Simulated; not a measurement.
# S4PdCuSc2, PBE: a self-consistent calculation at fixed positions

Program: an electronic-structure code (development build), plane waves with its own PAW datasets. The cell is a crystal's, with a point defect. It was generated, and needn't be a real material.

## Input

Lengths are in Å, energies in eV and positions fractional. Keys for the starting density, mixing and convergence are left out.

```yaml
crystal:
  lattice:
    - [5.782246, 3.421917, -0.070677]
    - [-1.864827, 3.31351, 0.026489]
    - [-0.079356, 0.004145, 6.170075]
  atoms:
    - { symbol: S, position: [0.162909, 0.45896, 0.747827] }
    - { symbol: S, position: [0.677423, 0.956493, 0.825167] }
    - { symbol: S, position: [0.312561, 0.021002, 0.274245] }
    - { symbol: S, position: [0.854961, 0.507789, 0.227485] }
    - { symbol: Pd, position: [0.188866, 0.485082, 0.411201] }
    - { symbol: Cu, position: [0.638132, 0.989177, 0.438053] }
    - { symbol: Sc, position: [0.966231, 0.939485, 0.042067] }
    - { symbol: Sc, position: [0.49132, 0.566321, 0.00883] }
kpoints:
  mp_grid: { grid: [3, 5, 3], shift: [0.5, 0.0, 0.0] }
magnetization:
  spin_polarized: false
scf:
  occupations: { method: fermi_dirac }
  lower_state_search: "off"
hamiltonian:
  pseudopotentials: { kind: paw }
  xc: pbe
total_charge: 2
basis:
  ecutwfc: 420
```

## Result

- Free energy: -21501.7585 eV per cell, -2687.7198 eV per atom (its zero depends on the PAW datasets)
- Energy extrapolated to zero smearing: -21501.6656 eV per cell
- Valence electrons: 81
- k-points at the start of the run: 23
- Spin: not polarised

Electrons near each atom are the smooth valence density's integral over a sphere (radii in Å: S 1.32, Pd 1.40, Cu 1.40, Sc 1.40). The spheres may overlap, only waves up to 11 Å⁻¹ are summed, and the values aren't ionic charges.

| Atom | Electrons |
|---|---|
| S 1 | 5.33 |
| S 2 | 5.40 |
| S 3 | 5.55 |
| S 4 | 5.45 |
| Pd 5 | 17.62 |
| Cu 6 | 18.08 |
| Sc 7 | 9.78 |
| Sc 8 | 9.42 |

Long-wave Fourier components of the smooth valence density, as its integral over the cell times exp(-iG·r), in electrons:

| h k l | d, Å | Re | Im |
|---|---|---|---|
| 1 0 0 | 6.716 | -3.99 | -0.37 |
| 0 0 1 | 6.169 | -9.56 | -18.3 |
| 1 0 -1 | 4.593 | 6.89 | 4.83 |
| 1 0 1 | 4.495 | 2.44 | 2.88 |
| 0 1 0 | 3.801 | 2.55 | 5.44 |
| 2 0 0 | 3.358 | -4.73 | -20.0 |
| 1 1 0 | 3.340 | -12.2 | 22.7 |
| 1 -1 0 | 3.277 | -3.71 | 26.3 |
| 0 1 1 | 3.257 | -2.66 | 4.91 |
| 0 1 -1 | 3.216 | -3.50 | 6.36 |
| 0 0 2 | 3.084 | 18.0 | 19.1 |
| 2 0 -1 | 2.976 | 20.8 | 19.0 |
| 1 1 1 | 2.939 | 26.2 | -11.5 |
| 1 1 -1 | 2.934 | 20.7 | -20.5 |

This state isn't known to be the ground state.
